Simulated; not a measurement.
# Nb2Cu4S8K2, r2SCAN: a self-consistent calculation at fixed positions

Program: an electronic-structure code (development build), plane waves with its own PAW datasets. The cell is a known structure type with other elements put in, then strained and with its atoms displaced. It was generated, and needn't be a real material.

## Input

Lengths are in Å, energies in eV and positions fractional. Keys for the starting density, mixing and convergence are left out.

```yaml
crystal:
  lattice:
    - [-7.389486, 0.00032, -0.000302]
    - [0.000224, 0.000102, 5.494986]
    - [-0.000282, 9.10834, 2.747662]
  atoms:
    - { symbol: Nb, position: [0.758347, 0.382936, 0.215296] }
    - { symbol: Nb, position: [0.253714, 0.594532, 0.771585] }
    - { symbol: Cu, position: [0.986724, 0.481878, 0.996742] }
    - { symbol: Cu, position: [0.487527, 0.501569, 0.994729] }
    - { symbol: S, position: [0.760407, 0.712416, 0.022664] }
    - { symbol: S, position: [0.254281, 0.747569, 0.983003] }
    - { symbol: K, position: [0.769328, 0.945231, 0.632996] }
    - { symbol: K, position: [0.252047, 0.543056, 0.371096] }
    - { symbol: S, position: [0.765681, 0.568969, 0.440973] }
    - { symbol: S, position: [0.256092, 0.986911, 0.560382] }
    - { symbol: Cu, position: [0.757455, 0.87442, 0.211482] }
    - { symbol: Cu, position: [0.255335, 0.101642, 0.786435] }
    - { symbol: S, position: [0.004188, 0.124826, 0.192024] }
    - { symbol: S, position: [0.974566, 0.338626, 0.791433] }
    - { symbol: S, position: [0.472543, 0.119131, 0.212643] }
    - { symbol: S, position: [0.50151, 0.35352, 0.804966] }
kpoints:
  mp_grid: { grid: [3, 4, 2], shift: [0.0, 0.5, 0.0] }
magnetization:
  spin_polarized: false
scf:
  occupations: { method: gaussian, width: 0.0347 }
  lower_state_search: "off"
hamiltonian:
  pseudopotentials: { kind: paw }
  xc: r2scan
basis:
  ecutwfc: 500
```

## Result

- Free energy: -45997.2447 eV per cell, -2874.8278 eV per atom (its zero depends on the PAW datasets)
- Energy extrapolated to zero smearing: -45997.2447 eV per cell
- Valence electrons: 168
- k-points at the start of the run: 12
- Spin: not polarised

Electrons near each atom are the smooth valence density's integral over a sphere (radii in Å: Nb 1.40, Cu 1.40, S 1.32, K 1.40). The spheres may overlap, only waves up to 11 Å⁻¹ are summed, and the values aren't ionic charges.

| Atom | Electrons |
|---|---|
| Nb 1 | 11.50 |
| Nb 2 | 11.49 |
| Cu 3 | 19.01 |
| Cu 4 | 18.98 |
| S 5 | 5.75 |
| S 6 | 5.53 |
| K 7 | 7.79 |
| K 8 | 7.80 |
| S 9 | 5.25 |
| S 10 | 5.28 |
| Cu 11 | 18.87 |
| Cu 12 | 18.75 |
| S 13 | 5.44 |
| S 14 | 5.34 |
| S 15 | 5.24 |
| S 16 | 5.57 |

Long-wave Fourier components of the smooth valence density, as the integral over the cell of the density times exp(-iG·r), in electrons:

| h k l | d, Å | Re | Im |
|---|---|---|---|
| 0 0 1 | 9.108 | 45.3 | 1.17 |
| 1 0 0 | 7.389 | 1.94 | -0.19 |
| 1 0 1 | 5.739 | 46.7 | -0.46 |
| 1 0 -1 | 5.738 | -47.2 | 2.92 |
| 0 1 1 | 5.261 | -20.8 | -0.53 |
| 0 1 0 | 5.261 | -23.7 | 0.62 |
| 0 0 2 | 4.554 | -14.3 | -0.31 |
| 1 -1 0 | 4.286 | 12.4 | 3.00 |
| 1 -1 -1 | 4.286 | -8.03 | -0.52 |
| 1 1 1 | 4.286 | 9.62 | -3.43 |
| 1 1 0 | 4.285 | -11.3 | 0.26 |
| 0 1 2 | 4.074 | -37.0 | -7.32 |
| 0 1 -1 | 4.074 | -41.0 | -4.06 |
| 1 0 2 | 3.877 | 28.7 | -2.59 |

This state isn't known to be the ground state.
